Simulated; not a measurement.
# PGe, r2SCAN: a self-consistent calculation at fixed positions

Program: an electronic-structure code (development build), plane waves with its own PAW datasets. The cell is a known structure type with other elements put in, then strained and with its atoms displaced. It was generated, and needn't be a real material.

## Input

Lengths are in Å, energies in eV and positions fractional. Keys for the starting density, mixing and convergence are left out.

```yaml
crystal:
  lattice:
    - [0.010962, 2.609758, 2.577737]
    - [2.57127, 0.021688, 2.567011]
    - [2.586047, 2.613809, 0.00691]
  atoms:
    - { symbol: P, position: [0.24931, 0.251849, 0.241409] }
    - { symbol: Ge, position: [0.987771, 0.032623, 0.970295] }
kpoints:
  mp_grid: { grid: [6, 6, 6], shift: [0.5, 0.0, 0.5] }
magnetization:
  spin_polarized: false
scf:
  occupations: { method: fermi_dirac }
  lower_state_search: "off"
hamiltonian:
  pseudopotentials: { kind: paw }
  xc: r2scan
basis:
  ecutwfc: 500
```

## Result

- Free energy: -5060.7995 eV per cell, -2530.3997 eV per atom (its zero depends on the PAW datasets)
- Energy extrapolated to zero smearing: -5060.7782 eV per cell
- Valence electrons: 19
- k-points at the start of the run: 108
- Spin: not polarised

Electrons near each atom are the smooth valence density's integral over a sphere (radii in Å: P 1.39, Ge 1.40). The spheres may overlap, only waves up to 11 Å⁻¹ are summed, and the values aren't ionic charges.

| Atom | Electrons |
|---|---|
| P 1 | 5.13 |
| Ge 2 | 13.55 |

Long-wave Fourier components of the smooth valence density, as the integral over the cell of the density times exp(-iG·r), in electrons:

| h k l | d, Å | Re | Im |
|---|---|---|---|
| 1 1 1 | 2.995 | 9.55 | 2.34 |
| 0 0 1 | 2.985 | 9.56 | 0.02 |
| 1 0 0 | 2.978 | 9.60 | -1.03 |
| 0 1 0 | 2.962 | 9.38 | -3.69 |
| 1 0 1 | 2.601 | 7.33 | 2.25 |
| 0 1 1 | 2.573 | 7.62 | -0.21 |
| 1 1 0 | 2.569 | 7.54 | -1.12 |
| 1 1 2 | 1.838 | 6.72 | 1.66 |
| 2 1 1 | 1.834 | 6.84 | 0.92 |
| 0 1 -1 | 1.821 | 6.32 | -2.58 |
| 1 -1 0 | 1.820 | 6.56 | 1.88 |
| 1 0 -1 | 1.819 | 6.79 | -0.74 |
| 1 2 1 | 1.817 | 6.75 | -0.98 |
| 2 1 2 | 1.572 | 5.49 | 2.06 |

This state isn't known to be the ground state.
